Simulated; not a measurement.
# NLi2H, a composed functional: a self-consistent calculation at fixed positions

Program: an electronic-structure code (development build), plane waves with its own PAW datasets. The cell is a known structure type with other elements put in, at an estimated volume. It was generated, and needn't be a real material.

## Input

Lengths are in Å, energies in eV and positions fractional. Keys for the starting density, mixing and convergence are left out.

```yaml
crystal:
  lattice:
    - [3.04066, 0.0, 0.0]
    - [-1.52033, 2.63329, 0.0]
    - [0.0, -1.755524, 5.159153]
  atoms:
    - { symbol: "N", position: [0.5, 0.0, 0.5] }
    - { symbol: Li, position: [0.24004, 0.48008, 0.72012] }
    - { symbol: Li, position: [0.75996, 0.51992, 0.27988] }
    - { symbol: H, position: [0.0, 0.0, 0.0] }
kpoints:
  mp_grid: { grid: [7, 7, 4], shift: [0.0, 0.5, 0.5] }
magnetization:
  spin_polarized: false
scf:
  occupations: { method: gaussian, width: 0.1534 }
  lower_state_search: "off"
hamiltonian:
  pseudopotentials: { kind: paw }
  xc: { exchange: r2scan, correlation: pbesol }
basis:
  ecutwfc: 500
```

## Result

- Free energy: -811.3057 eV per cell, -202.8264 eV per atom (its zero depends on the PAW datasets)
- Energy extrapolated to zero smearing: -811.2814 eV per cell
- Valence electrons: 12
- k-points at the start of the run: 56
- Spin: not polarised

Electrons near each atom are the smooth valence density's integral over a sphere (radii in Å: N 1.02, Li 1.40, H 0.66). The spheres may overlap, only waves up to 11 Å⁻¹ are summed, and the values aren't ionic charges.

| Atom | Electrons |
|---|---|
| N 1 | 4.47 |
| Li 2 | 3.05 |
| Li 3 | 3.05 |
| H 4 | 0.56 |

Long-wave Fourier components of the smooth valence density, as its integral over the cell times exp(-iG·r), in electrons:

| h k l | d, Å | Re | Im |
|---|---|---|---|
| 0 0 1 | 5.159 | -4.46 | 0.00 |
| 0 1 -1 | 2.596 | -2.08 | 0.00 |
| 1 0 0 | 2.596 | -2.10 | 0.00 |
| 1 -1 0 | 2.596 | -2.10 | 0.00 |
| 0 0 2 | 2.580 | 0.24 | 0.00 |
| 0 1 0 | 2.493 | 0.04 | 0.00 |
| 1 0 -1 | 2.493 | 0.04 | 0.00 |
| 1 -1 1 | 2.493 | 0.04 | 0.00 |
| 1 0 1 | 2.177 | 5.78 | 0.00 |
| 1 -1 -1 | 2.177 | 5.78 | 0.00 |
| 0 1 -2 | 2.177 | 5.76 | 0.00 |
| 0 1 1 | 2.006 | -0.56 | 0.00 |
| 1 0 -2 | 2.006 | -0.57 | 0.00 |
| 1 -1 2 | 2.006 | -0.57 | 0.00 |

This state isn't known to be the ground state.
